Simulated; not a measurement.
# Rh3LuB, r2SCAN: a self-consistent calculation at fixed positions

Program: an electronic-structure code (development build), plane waves with its own PAW datasets. The cell is strained, with displaced atoms. It was generated, and needn't be a real material.

## Input

Lengths are in Å, energies in eV and positions fractional. Keys for the starting density, mixing and convergence are left out.

```yaml
crystal:
  lattice:
    - [4.058052, 0.046162, -0.005028]
    - [0.046162, 4.014532, -0.066111]
    - [-0.005028, -0.066111, 4.079832]
  atoms:
    - { symbol: Rh, position: [0.961992, 0.484916, 0.48449] }
    - { symbol: Rh, position: [0.533901, 0.965268, 0.442898] }
    - { symbol: Rh, position: [0.431804, 0.483684, 0.048908] }
    - { symbol: Lu, position: [0.989594, 0.042098, 0.004547] }
    - { symbol: B, position: [0.528215, 0.491068, 0.459172] }
kpoints:
  mp_grid: { grid: [5, 5, 5], shift: [0.5, 0.5, 0.0] }
magnetization:
  spin_polarized: false
scf:
  occupations: { method: fermi_dirac }
  lower_state_search: "off"
hamiltonian:
  pseudopotentials: { kind: paw }
  xc: r2scan
basis:
  ecutwfc: 500
```

## Result

- Free energy: -34146.9169 eV per cell, -6829.3834 eV per atom (its zero depends on the PAW datasets)
- Energy extrapolated to zero smearing: -34146.8658 eV per cell
- Valence electrons: 79
- k-points at the start of the run: 63
- Spin: not polarised

Electrons near each atom are the smooth valence density's integral over a sphere (radii in Å: Rh 1.40, Lu 1.40, B 1.15). The spheres may overlap, only waves up to 11 Å⁻¹ are summed, and the values aren't ionic charges.

| Atom | Electrons |
|---|---|
| Rh 1 | 16.97 |
| Rh 2 | 16.92 |
| Rh 3 | 17.03 |
| Lu 4 | 23.25 |
| B 5 | 4.66 |

Long-wave Fourier components of the smooth valence density, as its integral over the cell times exp(-iG·r), in electrons:

| h k l | d, Å | Re | Im |
|---|---|---|---|
| 0 0 1 | 4.078 | 5.22 | -11.0 |
| 1 0 0 | 4.057 | 5.98 | 2.12 |
| 0 1 0 | 4.012 | 4.05 | -5.06 |
| 0 1 -1 | 2.908 | 8.23 | -7.04 |
| 1 1 0 | 2.886 | 6.51 | -1.77 |
| 1 0 -1 | 2.879 | 8.67 | -13.1 |
| 1 0 1 | 2.873 | 8.25 | -2.47 |
| 1 -1 0 | 2.821 | 7.22 | 11.1 |
| 0 1 1 | 2.814 | 8.53 | -5.92 |
| 1 1 -1 | 2.384 | 35.5 | 3.37 |
| 1 -1 1 | 2.344 | 37.7 | 5.79 |
| 1 1 1 | 2.329 | 36.5 | 4.88 |
| 1 -1 -1 | 2.297 | 32.9 | 4.92 |
| 0 0 2 | 2.039 | 30.7 | 1.39 |

This state isn't known to be the ground state.
